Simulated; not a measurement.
# Cs2PtVCl6, PBEsol: a self-consistent calculation at fixed positions

Program: an electronic-structure code (development build), plane waves with its own PAW datasets. The cell is a known structure type with other elements put in, at an estimated volume. It was generated, and needn't be a real material.

## Input

Lengths are in Å, energies in eV and positions fractional. Keys for the starting density, mixing and convergence are left out.

```yaml
crystal:
  lattice:
    - [0.0, 5.214748, 5.214748]
    - [5.214748, 0.0, 5.214748]
    - [5.214748, 5.214748, 0.0]
  atoms:
    - { symbol: Cs, position: [0.25, 0.25, 0.25] }
    - { symbol: Cs, position: [0.75, 0.75, 0.75] }
    - { symbol: Pt, position: [0.5, 0.5, 0.5] }
    - { symbol: V, position: [0.0, 0.0, 0.0] }
    - { symbol: Cl, position: [0.23135, 0.76865, 0.76865] }
    - { symbol: Cl, position: [0.76865, 0.23135, 0.76865] }
    - { symbol: Cl, position: [0.76865, 0.23135, 0.23135] }
    - { symbol: Cl, position: [0.23135, 0.76865, 0.23135] }
    - { symbol: Cl, position: [0.76865, 0.76865, 0.23135] }
    - { symbol: Cl, position: [0.23135, 0.23135, 0.76865] }
kpoints:
  mp_grid: { grid: [3, 3, 3], shift: [0.0, 0.0, 0.0] }
magnetization:
  spin_polarized: false
scf:
  occupations: { method: gaussian, width: 0.1952 }
  lower_state_search: "off"
hamiltonian:
  pseudopotentials: { kind: paw }
  xc: pbesol
basis:
  ecutwfc: 420
```

## Result

- Free energy: -32816.1319 eV per cell, -3281.6132 eV per atom (its zero depends on the PAW datasets)
- Energy extrapolated to zero smearing: -32815.9941 eV per cell
- Valence electrons: 91
- k-points at the start of the run: 4
- Spin: not polarised

Electrons near each atom are the smooth valence density's integral over a sphere (radii in Å: Cs 1.40, Pt 1.40, V 1.40, Cl 1.28). The spheres may overlap, only waves up to 11 Å⁻¹ are summed, and the values aren't ionic charges.

| Atom | Electrons |
|---|---|
| Cs 1 | 6.68 |
| Cs 2 | 6.68 |
| Pt 3 | 16.57 |
| V 4 | 12.03 |
| Cl 5 | 6.18 |
| Cl 6 | 6.18 |
| Cl 7 | 6.18 |
| Cl 8 | 6.18 |
| Cl 9 | 6.18 |
| Cl 10 | 6.18 |

Long-wave Fourier components of the smooth valence density, as its integral over the cell times exp(-iG·r), in electrons:

| h k l | d, Å | Re | Im |
|---|---|---|---|
| 0 1 0 | 6.021 | -0.29 | 0.00 |
| 1 0 0 | 6.021 | -0.29 | 0.00 |
| 1 1 1 | 6.021 | -0.29 | 0.00 |
| 0 0 1 | 6.021 | -0.29 | 0.00 |
| 0 1 1 | 5.215 | 25.3 | 0.00 |
| 1 0 1 | 5.215 | 25.3 | 0.00 |
| 1 1 0 | 5.215 | 25.3 | 0.00 |
| 1 2 1 | 3.687 | 22.0 | 0.00 |
| 1 -1 0 | 3.687 | 22.0 | 0.00 |
| 2 1 1 | 3.687 | 22.0 | 0.00 |
| 0 1 -1 | 3.687 | 22.0 | 0.00 |
| 1 0 -1 | 3.687 | 22.0 | 0.00 |
| 1 1 2 | 3.687 | 22.0 | 0.00 |
| 0 2 1 | 3.145 | -3.73 | 0.00 |

This state isn't known to be the ground state.
